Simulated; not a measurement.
# Na4H4, r2SCAN: a self-consistent calculation at fixed positions

Program: an electronic-structure code (development build), plane waves with its own PAW datasets. The cell is strained, with displaced atoms. It was generated, and needn't be a real material.

## Input

Lengths are in Å, energies in eV and positions fractional. Keys for the starting density, mixing and convergence are left out.

```yaml
crystal:
  lattice:
    - [-4.96355, -0.001649, 0.011978]
    - [-0.011978, -0.011454, 4.978061]
    - [2.477435, 4.95575, 2.471587]
  atoms:
    - { symbol: Na, position: [0.979856, 0.016442, 0.021371] }
    - { symbol: Na, position: [0.530901, 0.496737, 0.036546] }
    - { symbol: Na, position: [0.806109, 0.707486, 0.5319] }
    - { symbol: Na, position: [0.297465, 0.278991, 0.517067] }
    - { symbol: H, position: [0.806603, 0.258725, 0.475685] }
    - { symbol: H, position: [0.229232, 0.728032, 0.470937] }
    - { symbol: H, position: [0.868628, 0.53998, 0.98755] }
    - { symbol: H, position: [0.645542, 0.904447, 0.09918] }
kpoints:
  mp_grid: { grid: [4, 4, 4], shift: [0.0, 0.5, 0.5] }
magnetization:
  spin_polarized: false
scf:
  occupations: { method: fermi_dirac }
  lower_state_search: "off"
hamiltonian:
  pseudopotentials: { kind: paw }
  xc: r2scan
total_charge: -1
basis:
  ecutwfc: 500
```

## Result

- Free energy: -6014.9516 eV per cell, -751.8690 eV per atom (its zero depends on the PAW datasets)
- Energy extrapolated to zero smearing: -6014.9040 eV per cell
- Valence electrons: 41
- k-points at the start of the run: 32
- Spin: not polarised

Electrons near each atom are the smooth valence density's integral over a sphere (radii in Å: Na 1.40, H 0.66). The spheres may overlap, only waves up to 11 Å⁻¹ are summed, and the values aren't ionic charges.

| Atom | Electrons |
|---|---|
| Na 1 | 8.38 |
| Na 2 | 8.46 |
| Na 3 | 8.33 |
| Na 4 | 8.32 |
| H 5 | 0.63 |
| H 6 | 0.63 |
| H 7 | 0.65 |
| H 8 | 0.65 |

Long-wave Fourier components of the smooth valence density, as its integral over the cell times exp(-iG·r), in electrons:

| h k l | d, Å | Re | Im |
|---|---|---|---|
| 0 0 1 | 4.961 | -0.15 | -1.32 |
| 0 1 0 | 4.458 | -3.77 | -0.28 |
| 0 1 1 | 4.441 | 2.84 | -0.39 |
| 1 0 -1 | 4.440 | -0.67 | 2.69 |
| 1 0 0 | 4.438 | 1.00 | 3.69 |
| 1 1 0 | 3.523 | 0.68 | 2.48 |
| 1 -1 -1 | 3.506 | 0.85 | 4.89 |
| 1 1 -1 | 2.878 | 22.6 | -0.51 |
| 1 1 1 | 2.868 | 21.6 | -8.73 |
| 1 -1 0 | 2.867 | 22.6 | -4.09 |
| 1 -1 -2 | 2.860 | 22.2 | 4.23 |
| 0 1 -1 | 2.760 | 3.23 | 0.26 |
| 1 0 -2 | 2.753 | -0.96 | 0.92 |
| 1 0 1 | 2.751 | -0.21 | 4.40 |

This state isn't known to be the ground state.
